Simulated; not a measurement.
# MgPtLiIn, a composed functional: a self-consistent calculation at fixed positions

Program: an electronic-structure code (development build), plane waves with its own PAW datasets. The cell is a known structure type with other elements put in, then strained and with its atoms displaced. It was generated, and needn't be a real material.

## Input

Lengths are in Å, energies in eV and positions fractional. Keys for the starting density, mixing and convergence are left out.

```yaml
crystal:
  lattice:
    - [-0.005331, 3.089183, 3.090228]
    - [3.089258, -0.002826, 3.087723]
    - [3.088285, 3.085705, -0.001853]
  atoms:
    - { symbol: Mg, position: [0.513822, 0.548328, 0.475067] }
    - { symbol: Pt, position: [0.204921, 0.33578, 0.265837] }
    - { symbol: Li, position: [0.699233, 0.737923, 0.756271] }
    - { symbol: In, position: [0.94775, 0.056688, 0.010856] }
kpoints:
  mp_grid: { grid: [5, 5, 5], shift: [0.0, 0.0, 0.0] }
magnetization:
  spin_polarized: false
scf:
  occupations: { method: gaussian, width: 0.1281 }
  lower_state_search: "off"
hamiltonian:
  pseudopotentials: { kind: paw }
  xc: { exchange: rpbe, correlation: pbe }
basis:
  ecutwfc: 420
```

## Result

- Free energy: -20276.3070 eV per cell, -5069.0767 eV per atom (its zero depends on the PAW datasets)
- Energy extrapolated to zero smearing: -20276.3005 eV per cell
- Valence electrons: 44
- k-points at the start of the run: 63
- Spin: not polarised

Electrons near each atom are the smooth valence density's integral over a sphere (radii in Å: Mg 1.40, Pt 1.40, Li 1.40, In 1.40). The spheres may overlap, only waves up to 11 Å⁻¹ are summed, and the values aren't ionic charges.

| Atom | Electrons |
|---|---|
| Mg 1 | 9.39 |
| Pt 2 | 17.27 |
| Li 3 | 3.20 |
| In 4 | 11.84 |

Long-wave Fourier components of the smooth valence density, as its integral over the cell times exp(-iG·r), in electrons:

| h k l | d, Å | Re | Im |
|---|---|---|---|
| 1 0 0 | 3.572 | 3.46 | -6.61 |
| 0 1 0 | 3.569 | -5.84 | -9.44 |
| 0 0 1 | 3.567 | -0.09 | -12.2 |
| 1 1 1 | 3.564 | 6.32 | 10.8 |
| 0 1 1 | 3.091 | 3.33 | 2.35 |
| 1 1 0 | 3.090 | 1.84 | -0.88 |
| 1 0 1 | 3.089 | 1.86 | -0.08 |
| 1 -1 0 | 2.187 | 16.5 | 10.4 |
| 1 0 -1 | 2.187 | 19.0 | 3.87 |
| 2 1 1 | 2.185 | 19.4 | -0.22 |
| 0 1 -1 | 2.184 | 18.7 | -7.15 |
| 1 2 1 | 2.184 | 16.0 | -10.5 |
| 1 1 2 | 2.183 | 19.3 | -4.07 |
| 1 -1 -1 | 1.866 | -6.41 | 4.55 |

This state isn't known to be the ground state.
